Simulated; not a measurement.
# Fe2C2O6, r2SCAN +U: a self-consistent calculation at fixed positions

Program: an electronic-structure code (development build), plane waves with its own PAW datasets. The cell matches entry 9015167 of the Crystallography Open Database, at 1.012 times its volume per atom.

## Input

Lengths are in Å, energies in eV and positions fractional. Keys for the starting density, mixing and convergence are left out.

```yaml
crystal:
  lattice:
    - [2.26883639, 1.30991035, 4.50855294]
    - [-2.26883639, 1.30991035, 4.50855294]
    - [0.0, -2.61983075, 4.50855294]
  atoms:
    - { symbol: Fe, position: [0.0, 0.0, 0.0], spin: 4.0 }
    - { symbol: Fe, position: [0.5, 0.5, 0.5], spin: -4.0 }
    - { symbol: C, position: [0.25, 0.25, 0.25] }
    - { symbol: C, position: [0.75, 0.75, 0.75] }
    - { symbol: O, position: [0.5279, 0.9721, 0.25] }
    - { symbol: O, position: [0.25, 0.5279, 0.9721] }
    - { symbol: O, position: [0.9721, 0.25, 0.5279] }
    - { symbol: O, position: [0.4721, 0.0279, 0.75] }
    - { symbol: O, position: [0.75, 0.4721, 0.0279] }
    - { symbol: O, position: [0.0279, 0.75, 0.4721] }
kpoints:
  mp_grid: { grid: [5, 5, 5], shift: [0.5, 0.5, 0.5] }
magnetization:
  spin_polarized: true
scf:
  occupations: { method: fermi_dirac }
hamiltonian:
  pseudopotentials: { kind: paw }
  xc: r2scan
  hubbard:
    projectors: all-electron-ortho-atomic
    sites: [{ species: Fe, l: d, u_eff: 6.16 }]
basis:
  ecutwfc: 500
```

## Result

- Free energy: -12881.9153 eV per cell, -1288.1915 eV per atom (its zero depends on the PAW datasets)
- Energy extrapolated to zero smearing: -12881.9153 eV per cell
- Valence electrons: 76
- k-points at the start of the run: 63 (the crystal's symmetry wasn't imposed)
- Spin: collinear
- Total spin moment of the cell: about 0.0 μB

Electrons near each atom are the smooth valence density's integral over a sphere (radii in Å: Fe 1.40, C 1.06, O 0.95). The spheres may overlap, only waves up to 11 Å⁻¹ are summed, and the values aren't ionic charges. The spin moments are the program's own, from other spheres that don't overlap.

| Atom | Electrons | Spin moment, μB |
|---|---|---|
| Fe 1 | 16.01 | 3.43 |
| Fe 2 | 16.01 | -3.43 |
| C 3 | 6.29 | 0.00 |
| C 4 | 6.29 | 0.00 |
| O 5 | 6.14 | 0.00 |
| O 6 | 6.14 | 0.00 |
| O 7 | 6.14 | 0.00 |
| O 8 | 6.14 | 0.00 |
| O 9 | 6.14 | 0.00 |
| O 10 | 6.14 | 0.00 |

Long-wave Fourier components of the smooth valence density, as its integral over the cell times exp(-iG·r), in electrons:

| h k l | d, Å | Re | Im |
|---|---|---|---|
| 0 0 1 | 3.774 | 0.03 | 0.00 |
| 1 0 0 | 3.774 | -0.03 | 0.00 |
| 1 0 1 | 3.398 | 13.3 | 0.00 |
| 0 1 1 | 3.398 | 13.3 | 0.00 |
| 1 1 0 | 3.398 | 13.3 | 0.00 |
| 1 1 2 | 2.563 | 29.2 | 0.00 |
| 2 1 1 | 2.563 | 29.2 | 0.00 |
| 1 2 1 | 2.563 | 29.2 | 0.00 |
| 0 1 -1 | 2.269 | 12.2 | 0.00 |
| 1 0 -1 | 2.269 | 12.3 | 0.00 |
| 1 -1 0 | 2.269 | 12.2 | 0.00 |
| 2 2 2 | 2.254 | -5.17 | 0.00 |
| 1 2 2 | 2.228 | 0.20 | 0.00 |
| 2 2 1 | 2.228 | -0.20 | 0.00 |

This state isn't known to be the ground state.
